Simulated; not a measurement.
# N6Mg6B2, r2SCAN: a self-consistent calculation at fixed positions

Program: an electronic-structure code (development build), plane waves with its own PAW datasets. The cell is a known structure type with other elements put in, at an estimated volume, with no exact symmetry. It was generated, and needn't be a real material.

## Input

Lengths are in Å, energies in eV and positions fractional. Keys for the starting density, mixing and convergence are left out.

```yaml
crystal:
  lattice:
    - [1.75748748, 2.96602408, 0.02898088]
    - [-1.72144083, 2.94521793, 0.02829088]
    - [0.00312038, 0.14959041, 15.08933002]
  atoms:
    - { symbol: "N", position: [0.354209, 0.334415, 0.245814] }
    - { symbol: "N", position: [0.656507, 0.655994, 0.748303] }
    - { symbol: "N", position: [0.993306, 0.002378, 0.081221] }
    - { symbol: "N", position: [0.010376, 0.010083, 0.58109] }
    - { symbol: "N", position: [0.018717, 0.980425, 0.413424] }
    - { symbol: "N", position: [0.008, 0.006511, 0.915587] }
    - { symbol: Mg, position: [0.341513, 0.317076, 0.119102] }
    - { symbol: Mg, position: [0.656648, 0.673379, 0.619003] }
    - { symbol: Mg, position: [0.342125, 0.32015, 0.374595] }
    - { symbol: Mg, position: [0.669455, 0.653076, 0.87655] }
    - { symbol: Mg, position: [0.971861, 0.991939, 0.254307] }
    - { symbol: Mg, position: [0.99927, 0.997833, 0.74875] }
    - { symbol: B, position: [0.996636, 0.013064, 0.998654] }
    - { symbol: B, position: [0.973127, 0.029464, 0.50219] }
kpoints:
  mp_grid: { grid: [6, 6, 2], shift: [0.0, 0.0, 0.0] }
magnetization:
  spin_polarized: false
scf:
  occupations: { method: gaussian, width: 0.0674 }
  lower_state_search: "off"
hamiltonian:
  pseudopotentials: { kind: paw }
  xc: r2scan
basis:
  ecutwfc: 500
```

## Result

- Free energy: -14192.7064 eV per cell, -1013.7647 eV per atom (its zero depends on the PAW datasets)
- Energy extrapolated to zero smearing: -14192.7064 eV per cell
- Valence electrons: 96
- k-points at the start of the run: 40
- Spin: not polarised

Electrons near each atom are the smooth valence density's integral over a sphere (radii in Å: N 1.02, Mg 1.40, B 1.15). The spheres may overlap, only waves up to 11 Å⁻¹ are summed, and the values aren't ionic charges.

| Atom | Electrons |
|---|---|
| N 1 | 5.13 |
| N 2 | 5.11 |
| N 3 | 5.38 |
| N 4 | 5.45 |
| N 5 | 5.25 |
| N 6 | 5.38 |
| Mg 7 | 9.81 |
| Mg 8 | 9.77 |
| Mg 9 | 9.85 |
| Mg 10 | 9.81 |
| Mg 11 | 9.91 |
| Mg 12 | 9.84 |
| B 13 | 5.15 |
| B 14 | 4.99 |

Long-wave Fourier components of the smooth valence density, as the integral over the cell of the density times exp(-iG·r), in electrons:

| h k l | d, Å | Re | Im |
|---|---|---|---|
| 0 0 1 | 15.087 | -0.13 | -0.10 |
| 0 0 2 | 7.544 | -12.2 | 0.30 |
| 0 0 3 | 5.029 | 1.07 | 0.30 |
| 0 0 4 | 3.772 | -11.7 | -2.51 |
| 0 0 5 | 3.017 | -1.20 | 0.78 |
| 1 0 0 | 3.014 | 11.6 | 1.20 |
| 0 1 0 | 2.982 | 13.8 | -0.79 |
| 1 0 1 | 2.961 | -21.1 | 0.80 |
| 1 1 0 | 2.955 | 13.8 | 0.37 |
| 1 0 -1 | 2.950 | 21.4 | -0.49 |
| 0 1 1 | 2.931 | -23.3 | -2.13 |
| 0 1 -1 | 2.920 | 22.0 | 0.07 |
| 1 1 1 | 2.911 | 25.3 | 1.19 |
| 1 1 -1 | 2.889 | -25.5 | -0.55 |

This state isn't known to be the ground state.
